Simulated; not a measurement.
# Cd2Ho, PBE: a self-consistent calculation at fixed positions

Program: an electronic-structure code (development build), plane waves with its own PAW datasets. The cell is a known structure type with other elements put in, then strained and with its atoms displaced. It was generated, and needn't be a real material.

## Input

Lengths are in Å, energies in eV and positions fractional. Keys for the starting density, mixing and convergence are left out.

```yaml
crystal:
  lattice:
    - [4.978679, 0.040314, 0.096819]
    - [-2.454426, 4.20094, -0.017289]
    - [0.066139, 0.024548, 3.450506]
  atoms:
    - { symbol: Cd, position: [0.296416, 0.596929, 0.490343] }
    - { symbol: Cd, position: [0.699676, 0.324527, 0.586316] }
    - { symbol: Ho, position: [0.972642, 0.999953, 0.934439] }
kpoints:
  mp_grid: { grid: [4, 4, 5], shift: [0.5, 0.5, 0.0] }
magnetization:
  spin_polarized: true
scf:
  occupations: { method: fermi_dirac }
hamiltonian:
  pseudopotentials: { kind: paw }
  xc: pbe
basis:
  ecutwfc: 420
```

## Result

- Free energy: -27828.5836 eV per cell, -9276.1945 eV per atom (its zero depends on the PAW datasets)
- Energy extrapolated to zero smearing: -27828.5143 eV per cell
- Valence electrons: 61
- k-points at the start of the run: 40
- Spin: collinear
- Total spin moment of the cell: about 3.6 μB

Electrons near each atom are the smooth valence density's integral over a sphere (radii in Å: Cd 1.40, Ho 1.40). The spheres may overlap, only waves up to 11 Å⁻¹ are summed, and the values aren't ionic charges. The spin moments are the program's own, from other spheres that don't overlap.

| Atom | Electrons | Spin moment, μB |
|---|---|---|
| Cd 1 | 18.88 | 0.00 |
| Cd 2 | 18.91 | 0.00 |
| Ho 3 | 18.91 | 3.50 |

Long-wave Fourier components of the smooth valence density, as its integral over the cell times exp(-iG·r), in electrons:

| h k l | d, Å | Re | Im |
|---|---|---|---|
| 1 0 0 | 4.316 | 6.46 | 2.71 |
| 1 -1 0 | 4.257 | -0.41 | 6.78 |
| 0 1 0 | 4.220 | -4.22 | -5.20 |
| 0 0 1 | 3.448 | -13.7 | 12.6 |
| 1 0 1 | 2.749 | 10.6 | 7.00 |
| 1 -1 1 | 2.714 | 27.2 | -1.72 |
| 0 1 1 | 2.689 | 32.5 | 5.14 |
| 0 1 -1 | 2.652 | 20.0 | -0.31 |
| 1 -1 -1 | 2.646 | 18.0 | -2.94 |
| 1 0 -1 | 2.643 | 25.4 | 0.53 |
| 2 -1 0 | 2.488 | 32.9 | -0.97 |
| 1 1 0 | 2.466 | 31.7 | 7.37 |
| 1 -2 0 | 2.433 | 31.1 | -8.39 |
| 2 0 0 | 2.158 | -6.78 | 3.07 |

This state isn't known to be the ground state. An open f shell has many self-consistent states, and a run often ends in a higher one.
